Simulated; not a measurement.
# Pb2I2F2, r2SCAN: a self-consistent calculation at fixed positions

Program: an electronic-structure code (development build), plane waves with its own PAW datasets. The cell is a known structure type with other elements put in, at an estimated volume. It was generated, and needn't be a real material.

## Input

Lengths are in Å, energies in eV and positions fractional. Keys for the starting density, mixing and convergence are left out.

```yaml
crystal:
  lattice:
    - [4.516642, 0.0, 0.0]
    - [0.0, 4.516642, 0.0]
    - [0.0, 0.0, 7.72701]
  atoms:
    - { symbol: Pb, position: [0.25, 0.25, 0.1704] }
    - { symbol: Pb, position: [0.75, 0.75, 0.8296] }
    - { symbol: I, position: [0.25, 0.25, 0.6522] }
    - { symbol: I, position: [0.75, 0.75, 0.3478] }
    - { symbol: F, position: [0.75, 0.25, 0.0] }
    - { symbol: F, position: [0.25, 0.75, 0.0] }
kpoints:
  mp_grid: { grid: [4, 4, 3], shift: [0.5, 0.5, 0.5] }
magnetization:
  spin_polarized: false
scf:
  occupations: { method: fermi_dirac }
  lower_state_search: "off"
hamiltonian:
  pseudopotentials: { kind: paw }
  xc: r2scan
basis:
  ecutwfc: 500
```

## Result

- Free energy: -40521.2594 eV per cell, -6753.5432 eV per atom (its zero depends on the PAW datasets)
- Energy extrapolated to zero smearing: -40521.2594 eV per cell
- Valence electrons: 76
- k-points at the start of the run: 6
- Spin: not polarised

Electrons near each atom are the smooth valence density's integral over a sphere (radii in Å: Pb 1.40, I 1.40, F 0.96). The spheres may overlap, only waves up to 11 Å⁻¹ are summed, and the values aren't ionic charges.

| Atom | Electrons |
|---|---|
| Pb 1 | 11.69 |
| Pb 2 | 11.69 |
| I 3 | 15.11 |
| I 4 | 15.11 |
| F 5 | 6.69 |
| F 6 | 6.69 |

Long-wave Fourier components of the smooth valence density, as its integral over the cell times exp(-iG·r), in electrons:

| h k l | d, Å | Re | Im |
|---|---|---|---|
| 0 0 1 | 7.727 | 7.44 | 0.00 |
| 0 1 1 | 3.899 | 3.92 | 0.00 |
| 0 1 -1 | 3.899 | -3.92 | 0.00 |
| 1 0 1 | 3.899 | 3.92 | 0.00 |
| 1 0 -1 | 3.899 | -3.92 | 0.00 |
| 0 0 2 | 3.864 | -5.93 | 0.00 |
| 1 1 0 | 3.194 | -25.6 | 0.00 |
| 1 -1 0 | 3.194 | 25.6 | 0.00 |
| 1 1 1 | 2.952 | 15.4 | 0.00 |
| 1 1 -1 | 2.952 | 15.4 | 0.00 |
| 1 -1 1 | 2.952 | -15.4 | 0.00 |
| 1 -1 -1 | 2.952 | -15.4 | 0.00 |
| 0 1 2 | 2.936 | -30.9 | 0.00 |
| 0 1 -2 | 2.936 | 30.9 | 0.00 |

This state isn't known to be the ground state.
